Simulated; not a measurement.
# IrClBa2, PBE: a self-consistent calculation at fixed positions

Program: an electronic-structure code (development build), plane waves with its own PAW datasets. The cell is a known structure type with other elements put in, at an estimated volume. It was generated, and needn't be a real material.

## Input

Lengths are in Å, energies in eV and positions fractional. Keys for the starting density, mixing and convergence are left out.

```yaml
crystal:
  lattice:
    - [2.265467, 3.9239, 0.0]
    - [-2.265467, 3.9239, 0.0]
    - [-2.265467, 1.307963, 7.406428]
  atoms:
    - { symbol: Ir, position: [0.5, 0.0, 0.5] }
    - { symbol: Cl, position: [0.0, 0.0, 0.0] }
    - { symbol: Ba, position: [0.245, 0.51, 0.735] }
    - { symbol: Ba, position: [0.755, 0.49, 0.265] }
kpoints:
  mp_grid: { grid: [5, 5, 3], shift: [0.0, 0.0, 0.5] }
magnetization:
  spin_polarized: false
scf:
  occupations: { method: fermi_dirac }
  lower_state_search: "off"
hamiltonian:
  pseudopotentials: { kind: paw }
  xc: pbe
basis:
  ecutwfc: 420
```

## Result

- Free energy: -24917.8321 eV per cell, -6229.4580 eV per atom (its zero depends on the PAW datasets)
- Energy extrapolated to zero smearing: -24917.8242 eV per cell
- Valence electrons: 44
- k-points at the start of the run: 24
- Spin: not polarised

Electrons near each atom are the smooth valence density's integral over a sphere (radii in Å: Ir 1.40, Cl 1.28, Ba 1.40). The spheres may overlap, only waves up to 11 Å⁻¹ are summed, and the values aren't ionic charges.

| Atom | Electrons |
|---|---|
| Ir 1 | 15.93 |
| Cl 2 | 6.24 |
| Ba 3 | 7.42 |
| Ba 4 | 7.42 |

Long-wave Fourier components of the smooth valence density, as its integral over the cell times exp(-iG·r), in electrons:

| h k l | d, Å | Re | Im |
|---|---|---|---|
| 0 0 1 | 7.406 | -11.0 | 0.00 |
| 0 1 1 | 3.864 | -7.35 | 0.00 |
| 1 0 0 | 3.864 | -7.35 | 0.00 |
| 1 1 0 | 3.864 | -7.35 | 0.00 |
| 0 0 2 | 3.703 | 7.17 | 0.00 |
| 0 1 0 | 3.700 | 7.05 | 0.00 |
| 1 1 1 | 3.700 | 7.05 | 0.00 |
| 1 0 -1 | 3.700 | 7.05 | 0.00 |
| 0 1 2 | 3.205 | 22.3 | 0.00 |
| 1 0 1 | 3.205 | 22.3 | 0.00 |
| 1 1 -1 | 3.205 | 22.3 | 0.00 |
| 0 1 -1 | 2.941 | -5.40 | 0.00 |
| 1 0 -2 | 2.941 | -5.40 | 0.00 |
| 1 1 2 | 2.941 | -5.40 | 0.00 |

This state isn't known to be the ground state.
